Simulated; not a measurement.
# GdPb3, PBE: a self-consistent calculation at fixed positions

Program: an electronic-structure code (development build), plane waves with its own PAW datasets. The cell is strained, with displaced atoms. It was generated, and needn't be a real material.

## Input

Lengths are in Å, energies in eV and positions fractional. Keys for the starting density, mixing and convergence are left out.

```yaml
crystal:
  lattice:
    - [4.834296, 0.023174, 0.010425]
    - [0.023174, 4.807965, -0.008403]
    - [0.010425, -0.008403, 4.810374]
  atoms:
    - { symbol: Gd, position: [0.010016, 0.911235, 0.960534] }
    - { symbol: Pb, position: [0.010017, 0.397701, 0.490348] }
    - { symbol: Pb, position: [0.498841, 0.994601, 0.437562] }
    - { symbol: Pb, position: [0.509237, 0.459344, 0.977377] }
kpoints:
  mp_grid: { grid: [4, 4, 4], shift: [0.0, 0.5, 0.5] }
magnetization:
  spin_polarized: true
scf:
  occupations: { method: cold, width: 0.0175 }
hamiltonian:
  pseudopotentials: { kind: paw }
  xc: pbe
basis:
  ecutwfc: 420
```

## Result

- Free energy: -45052.4536 eV per cell, -11263.1134 eV per atom (its zero depends on the PAW datasets)
- Energy extrapolated to zero smearing: -45052.4536 eV per cell
- Valence electrons: 60
- k-points at the start of the run: 32
- Spin: collinear
- Total spin moment of the cell: about 6.9 μB

Electrons near each atom are the smooth valence density's integral over a sphere (radii in Å: Gd 1.40, Pb 1.40). The spheres may overlap, only waves up to 11 Å⁻¹ are summed, and the values aren't ionic charges. The spin moments are the program's own, from other spheres that don't overlap.

| Atom | Electrons | Spin moment, μB |
|---|---|---|
| Gd 1 | 15.71 | 6.88 |
| Pb 2 | 12.11 | -0.02 |
| Pb 3 | 12.11 | -0.01 |
| Pb 4 | 12.09 | -0.01 |

Long-wave Fourier components of the smooth valence density, as the integral over the cell of the density times exp(-iG·r), in electrons:

| h k l | d, Å | Re | Im |
|---|---|---|---|
| 1 0 0 | 4.834 | 3.32 | -1.02 |
| 0 0 1 | 4.810 | 3.64 | 0.23 |
| 0 1 0 | 4.808 | 3.66 | -1.29 |
| 1 1 0 | 3.425 | 2.83 | 2.12 |
| 1 0 1 | 3.417 | 2.16 | 4.70 |
| 0 1 -1 | 3.406 | 1.63 | 10.1 |
| 1 0 -1 | 3.402 | 2.05 | -3.95 |
| 0 1 1 | 3.394 | -1.12 | 6.93 |
| 1 -1 0 | 3.393 | 2.42 | -3.53 |
| 1 1 1 | 2.791 | 25.5 | 15.9 |
| 1 1 -1 | 2.789 | 28.8 | 3.81 |
| 1 -1 1 | 2.780 | 27.7 | -6.38 |
| 1 -1 -1 | 2.765 | 23.5 | -17.9 |
| 2 0 0 | 2.417 | 25.4 | -2.35 |

This state isn't known to be the ground state.
